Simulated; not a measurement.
# Ni2GeMn, r2SCAN: a self-consistent calculation at fixed positions

Program: an electronic-structure code (development build), plane waves with its own PAW datasets. The cell is a crystal's, with a point defect. It was generated, and needn't be a real material.

## Input

Lengths are in Å, energies in eV and positions fractional. Keys for the starting density, mixing and convergence are left out.

```yaml
crystal:
  lattice:
    - [-0.071288, 2.96338, 2.917322]
    - [2.818924, 0.058862, 2.787173]
    - [2.908591, 2.922898, -0.030806]
  atoms:
    - { symbol: Ni, position: [0.228579, 0.243064, 0.257094] }
    - { symbol: Ni, position: [0.747638, 0.740989, 0.734019] }
    - { symbol: Ge, position: [0.489761, 0.527267, 0.50486] }
    - { symbol: Mn, position: [0.0005, 0.008554, 0.999306] }
kpoints:
  mp_grid: { grid: [5, 6, 5], shift: [0.5, 0.0, 0.5] }
magnetization:
  spin_polarized: false
scf:
  occupations: { method: gaussian, width: 0.0192 }
  lower_state_search: "off"
hamiltonian:
  pseudopotentials: { kind: paw }
  xc: r2scan
basis:
  ecutwfc: 500
```

## Result

- Free energy: -19896.1684 eV per cell, -4974.0421 eV per atom (its zero depends on the PAW datasets)
- Energy extrapolated to zero smearing: -19896.1672 eV per cell
- Valence electrons: 65
- k-points at the start of the run: 76
- Spin: not polarised

Electrons near each atom are the smooth valence density's integral over a sphere (radii in Å: Ni 1.38, Ge 1.40, Mn 1.40). The spheres may overlap, only waves up to 11 Å⁻¹ are summed, and the values aren't ionic charges.

| Atom | Electrons |
|---|---|
| Ni 1 | 17.96 |
| Ni 2 | 17.95 |
| Ge 3 | 13.28 |
| Mn 4 | 14.68 |

Long-wave Fourier components of the smooth valence density, as the integral over the cell of the density times exp(-iG·r), in electrons:

| h k l | d, Å | Re | Im |
|---|---|---|---|
| 1 0 0 | 3.434 | 2.62 | -0.58 |
| 0 0 1 | 3.370 | -1.23 | 0.30 |
| 1 1 1 | 3.322 | 1.47 | 0.91 |
| 0 1 0 | 3.233 | 0.79 | 1.13 |
| 1 0 1 | 2.912 | -7.06 | -2.44 |
| 0 1 1 | 2.896 | -7.23 | -4.53 |
| 1 1 0 | 2.863 | -7.01 | -4.95 |
| 1 0 -1 | 2.095 | 36.9 | 1.67 |
| 2 1 1 | 2.078 | 36.3 | 3.91 |
| 1 1 2 | 2.062 | 36.1 | 2.24 |
| 1 -1 0 | 2.046 | 36.1 | 2.63 |
| 0 1 -1 | 2.007 | 35.6 | -0.99 |
| 1 2 1 | 1.981 | 34.5 | 1.23 |
| 2 0 1 | 1.775 | -0.86 | -0.82 |

This state isn't known to be the ground state. Spin polarisation was switched off, and a magnetic state may lie much lower.
